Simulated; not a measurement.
# VSe6Cs2Tl, r2SCAN: a self-consistent calculation at fixed positions

Program: an electronic-structure code (development build), plane waves with its own PAW datasets. The cell is a known structure type with other elements put in, at an estimated volume. It was generated, and needn't be a real material.

## Input

Lengths are in Å, energies in eV and positions fractional. Keys for the starting density, mixing and convergence are left out.

```yaml
crystal:
  lattice:
    - [0.0, 5.218833, 5.218833]
    - [5.218833, 0.0, 5.218833]
    - [5.218833, 5.218833, 0.0]
  atoms:
    - { symbol: V, position: [0.0, 0.0, 0.0] }
    - { symbol: Se, position: [0.79, 0.21, 0.21] }
    - { symbol: Se, position: [0.21, 0.79, 0.21] }
    - { symbol: Se, position: [0.21, 0.79, 0.79] }
    - { symbol: Se, position: [0.79, 0.21, 0.79] }
    - { symbol: Se, position: [0.21, 0.21, 0.79] }
    - { symbol: Se, position: [0.79, 0.79, 0.21] }
    - { symbol: Cs, position: [0.25, 0.25, 0.25] }
    - { symbol: Cs, position: [0.75, 0.75, 0.75] }
    - { symbol: Tl, position: [0.5, 0.5, 0.5] }
kpoints:
  mp_grid: { grid: [3, 3, 3], shift: [0.0, 0.0, 0.0] }
magnetization:
  spin_polarized: false
scf:
  occupations: { method: fermi_dirac }
  lower_state_search: "off"
hamiltonian:
  pseudopotentials: { kind: paw }
  xc: r2scan
basis:
  ecutwfc: 500
```

## Result

- Free energy: -58618.5059 eV per cell, -5861.8506 eV per atom (its zero depends on the PAW datasets)
- Energy extrapolated to zero smearing: -58618.3040 eV per cell
- Valence electrons: 140
- k-points at the start of the run: 4
- Spin: not polarised

Electrons near each atom are the smooth valence density's integral over a sphere (radii in Å: V 1.40, Se 1.40, Cs 1.40, Tl 1.40). The spheres may overlap, only waves up to 11 Å⁻¹ are summed, and the values aren't ionic charges.

| Atom | Electrons |
|---|---|
| V 1 | 13.75 |
| Se 2 | 15.15 |
| Se 3 | 15.15 |
| Se 4 | 15.15 |
| Se 5 | 15.15 |
| Se 6 | 15.15 |
| Se 7 | 15.15 |
| Cs 8 | 6.74 |
| Cs 9 | 6.74 |
| Tl 10 | 11.16 |

Long-wave Fourier components of the smooth valence density, as its integral over the cell times exp(-iG·r), in electrons:

| h k l | d, Å | Re | Im |
|---|---|---|---|
| 0 0 1 | 6.026 | 22.0 | 0.00 |
| 0 1 0 | 6.026 | 22.0 | 0.00 |
| 1 0 0 | 6.026 | 22.0 | 0.00 |
| 1 1 1 | 6.026 | 22.0 | 0.00 |
| 0 1 1 | 5.219 | 40.4 | 0.00 |
| 1 0 1 | 5.219 | 40.4 | 0.00 |
| 1 1 0 | 5.219 | 40.4 | 0.00 |
| 0 1 -1 | 3.690 | 7.72 | 0.00 |
| 1 0 -1 | 3.690 | 7.72 | 0.00 |
| 1 1 2 | 3.690 | 7.72 | 0.00 |
| 1 2 1 | 3.690 | 7.72 | 0.00 |
| 1 -1 0 | 3.690 | 7.72 | 0.00 |
| 2 1 1 | 3.690 | 7.72 | 0.00 |
| 0 1 2 | 3.147 | -2.88 | 0.00 |

This state isn't known to be the ground state.
